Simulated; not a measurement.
# Ge2O4, r2SCAN: a self-consistent calculation at fixed positions

Program: an electronic-structure code (development build), plane waves with its own PAW datasets. The cell is a slab in vacuum. It was generated, and needn't be a real material.

## Input

Lengths are in Å, energies in eV and positions fractional. Keys for the starting density, mixing and convergence are left out.

```yaml
crystal:
  lattice:
    - [2.864849, 0.0, 0.0]
    - [0.015048, -4.416505, 0.0]
    - [0.0, 0.0, 20.99690323]
  atoms:
    - { symbol: Ge, position: [0.938515, 0.998244, 0.46218355] }
    - { symbol: Ge, position: [0.461773, 0.498893, 0.56392494] }
    - { symbol: O, position: [0.015278, 0.29178, 0.51941406] }
    - { symbol: O, position: [0.497144, 0.804666, 0.48071311] }
    - { symbol: O, position: [0.945579, 0.695251, 0.5951784] }
    - { symbol: O, position: [0.480383, 0.246692, 0.4048216] }
kpoints:
  mp_grid: { grid: [6, 4, 1], shift: [0.0, 0.5, 0.0] }
magnetization:
  spin_polarized: false
scf:
  occupations: { method: cold, width: 0.0106 }
  lower_state_search: "off"
hamiltonian:
  pseudopotentials: { kind: paw }
  xc: r2scan
efield:
  axis: 3
  dipole_correction: true
basis:
  ecutwfc: 500
```

## Result

- Free energy: -10874.5491 eV per cell, -1812.4248 eV per atom (its zero depends on the PAW datasets)
- Energy extrapolated to zero smearing: -10874.5491 eV per cell
- Valence electrons: 52
- k-points at the start of the run: 12
- Spin: not polarised

Electrons near each atom are the smooth valence density's integral over a sphere (radii in Å: Ge 1.40, O 0.95). The spheres may overlap, only waves up to 11 Å⁻¹ are summed, and the values aren't ionic charges.

| Atom | Electrons |
|---|---|
| Ge 1 | 14.80 |
| Ge 2 | 14.05 |
| O 3 | 5.85 |
| O 4 | 6.01 |
| O 5 | 5.77 |
| O 6 | 5.42 |

Long-wave Fourier components of the smooth valence density, as its integral over the cell times exp(-iG·r), in electrons:

| h k l | d, Å | Re | Im |
|---|---|---|---|
| 0 0 1 | 20.997 | -47.9 | 2.08 |
| 0 0 2 | 10.498 | 36.7 | -3.42 |
| 0 0 3 | 6.999 | -22.1 | 3.52 |
| 0 0 4 | 5.249 | 8.04 | -2.23 |
| 0 1 0 | 4.417 | -1.28 | -0.43 |
| 0 1 1 | 4.322 | -4.19 | -7.99 |
| 0 1 -1 | 4.322 | 5.03 | 8.75 |
| 0 0 5 | 4.199 | 2.30 | -0.20 |
| 0 1 2 | 4.071 | 8.90 | 15.0 |
| 0 1 -2 | 4.071 | -5.14 | -15.5 |
| 0 1 3 | 3.735 | -10.9 | -19.4 |
| 0 1 -3 | 3.735 | 1.17 | 19.5 |
| 0 0 6 | 3.499 | -7.61 | 3.29 |
| 0 1 4 | 3.380 | 9.55 | 20.8 |

This state isn't known to be the ground state.
